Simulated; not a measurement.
# S4Sb4I4, a composed functional: a self-consistent calculation at fixed positions

Program: an electronic-structure code (development build), plane waves with its own PAW datasets. The cell is disordered. It was generated, and needn't be a real material.

## Input

Lengths are in Å, energies in eV and positions fractional. Keys for the starting density, mixing and convergence are left out.

```yaml
crystal:
  lattice:
    - [6.007705, 0.373639, -1.086979]
    - [0.108549, 7.699709, -0.173299]
    - [0.08024, -0.645163, 8.299577]
  atoms:
    - { symbol: S, position: [0.533201, 0.96808, 0.617168] }
    - { symbol: S, position: [0.066072, 0.024047, 0.139001] }
    - { symbol: S, position: [0.937642, 0.776264, 0.703415] }
    - { symbol: S, position: [0.665182, 0.770106, 0.986083] }
    - { symbol: Sb, position: [0.171285, 0.648711, 0.021033] }
    - { symbol: Sb, position: [0.746944, 0.415573, 0.617858] }
    - { symbol: Sb, position: [0.690311, 0.199414, 0.933504] }
    - { symbol: Sb, position: [0.039943, 0.055272, 0.500834] }
    - { symbol: I, position: [0.55544, 0.050414, 0.263278] }
    - { symbol: I, position: [0.273219, 0.387658, 0.713844] }
    - { symbol: I, position: [0.639719, 0.505267, 0.238028] }
    - { symbol: I, position: [0.149119, 0.629435, 0.403913] }
kpoints:
  mp_grid: { grid: [3, 3, 3], shift: [0.0, 0.5, 0.0] }
magnetization:
  spin_polarized: false
scf:
  occupations: { method: fermi_dirac, width: 0.0217 }
  lower_state_search: "off"
hamiltonian:
  pseudopotentials: { kind: paw }
  xc: { exchange: { b88: 0.47, rpbe: 0.53 }, correlation: vwn5 }
basis:
  ecutwfc: 420
```

## Result

- Free energy: -60271.5392 eV per cell, -5022.6283 eV per atom (its zero depends on the PAW datasets)
- Energy extrapolated to zero smearing: -60271.5317 eV per cell
- Valence electrons: 152
- k-points at the start of the run: 14
- Spin: not polarised

Electrons near each atom are the smooth valence density's integral over a sphere (radii in Å: S 1.32, Sb 1.40, I 1.40). The spheres may overlap, only waves up to 11 Å⁻¹ are summed, and the values aren't ionic charges.

| Atom | Electrons |
|---|---|
| S 1 | 5.01 |
| S 2 | 5.07 |
| S 3 | 5.04 |
| S 4 | 4.98 |
| Sb 5 | 12.73 |
| Sb 6 | 12.85 |
| Sb 7 | 12.78 |
| Sb 8 | 12.77 |
| I 9 | 15.01 |
| I 10 | 15.12 |
| I 11 | 15.06 |
| I 12 | 15.11 |

Long-wave Fourier components of the smooth valence density, as its integral over the cell times exp(-iG·r), in electrons:

| h k l | d, Å | Re | Im |
|---|---|---|---|
| 0 0 1 | 8.169 | -11.0 | -6.73 |
| 0 1 0 | 7.649 | -13.9 | -5.63 |
| 1 0 0 | 6.013 | -1.51 | 5.38 |
| 0 1 -1 | 5.845 | -14.6 | 12.8 |
| 0 1 1 | 5.354 | 15.9 | -4.46 |
| 1 0 -1 | 5.279 | -17.8 | -2.04 |
| 1 1 0 | 4.879 | 17.1 | 24.2 |
| 1 1 -1 | 4.591 | 8.13 | 17.2 |
| 1 -1 0 | 4.589 | -18.9 | -7.55 |
| 1 0 1 | 4.499 | -8.39 | 17.3 |
| 1 -1 -1 | 4.133 | -1.71 | -6.38 |
| 0 0 2 | 4.084 | -1.90 | -8.32 |
| 1 -1 1 | 3.880 | -17.7 | 14.8 |
| 1 1 1 | 3.876 | -3.75 | 5.88 |

This state isn't known to be the ground state.
